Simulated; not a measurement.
# ScMn4Al8, a composed functional: a self-consistent calculation at fixed positions

Program: an electronic-structure code (development build), plane waves with its own PAW datasets. The cell is disordered. It was generated, and needn't be a real material.

## Input

Lengths are in Å, energies in eV and positions fractional. Keys for the starting density, mixing and convergence are left out.

```yaml
crystal:
  lattice:
    - [6.036539, 0.727409, 0.716129]
    - [0.067308, 5.470538, -0.074626]
    - [0.721777, 0.835159, 6.203655]
  atoms:
    - { symbol: Sc, position: [0.969389, 0.380086, 0.921131] }
    - { symbol: Mn, position: [0.513821, 0.727188, 0.634938] }
    - { symbol: Mn, position: [0.703572, 0.036966, 0.806903] }
    - { symbol: Mn, position: [0.285152, 0.782946, 0.338222] }
    - { symbol: Mn, position: [0.924109, 0.920097, 0.193183] }
    - { symbol: Al, position: [0.792004, 0.387119, 0.393465] }
    - { symbol: Al, position: [0.644306, 0.690113, 0.103351] }
    - { symbol: Al, position: [0.92526, 0.684348, 0.569322] }
    - { symbol: Al, position: [0.326172, 0.559418, 0.006546] }
    - { symbol: Al, position: [0.288628, 0.998509, 0.920955] }
    - { symbol: Al, position: [0.107931, 0.069506, 0.617754] }
    - { symbol: Al, position: [0.174241, 0.225216, 0.24349] }
    - { symbol: Al, position: [0.397248, 0.342889, 0.466676] }
kpoints:
  mp_grid: { grid: [3, 4, 3], shift: [0.0, 0.5, 0.5] }
magnetization:
  spin_polarized: false
scf:
  occupations: { method: gaussian, width: 0.0622 }
  lower_state_search: "off"
hamiltonian:
  pseudopotentials: { kind: paw }
  xc: { exchange: { rpbe: 0.44, b88: 0.56 }, correlation: lda }
basis:
  ecutwfc: 420
```

## Result

- Free energy: -22305.2440 eV per cell, -1715.7880 eV per atom (its zero depends on the PAW datasets)
- Energy extrapolated to zero smearing: -22305.2270 eV per cell
- Valence electrons: 95
- k-points at the start of the run: 18
- Spin: not polarised

Electrons near each atom are the smooth valence density's integral over a sphere (radii in Å: Sc 1.40, Mn 1.40, Al 1.40). The spheres may overlap, only waves up to 11 Å⁻¹ are summed, and the values aren't ionic charges.

| Atom | Electrons |
|---|---|
| Sc 1 | 9.91 |
| Mn 2 | 14.60 |
| Mn 3 | 14.48 |
| Mn 4 | 14.98 |
| Mn 5 | 14.53 |
| Al 6 | 2.45 |
| Al 7 | 2.55 |
| Al 8 | 2.52 |
| Al 9 | 2.57 |
| Al 10 | 2.66 |
| Al 11 | 2.68 |
| Al 12 | 2.90 |
| Al 13 | 2.37 |

Long-wave Fourier components of the smooth valence density, as its integral over the cell times exp(-iG·r), in electrons:

| h k l | d, Å | Re | Im |
|---|---|---|---|
| 0 0 1 | 6.085 | 0.23 | 1.19 |
| 1 0 0 | 5.905 | 1.42 | 5.26 |
| 0 1 0 | 5.402 | 17.1 | 22.1 |
| 1 0 1 | 4.835 | -0.25 | -4.59 |
| 0 1 1 | 4.239 | 13.8 | -18.6 |
| 1 1 0 | 4.210 | 12.4 | -4.25 |
| 1 1 1 | 3.925 | -2.77 | -5.68 |
| 0 1 -1 | 3.866 | -6.99 | -12.4 |
| 1 0 -1 | 3.818 | 32.2 | 26.6 |
| 1 -1 0 | 3.795 | -6.26 | 24.1 |
| 1 -1 1 | 3.349 | -17.5 | -6.24 |
| 1 1 -1 | 3.131 | -11.7 | 26.3 |
| 1 -1 -1 | 3.105 | 18.5 | 7.80 |
| 0 0 2 | 3.042 | -16.8 | 3.92 |

This state isn't known to be the ground state.
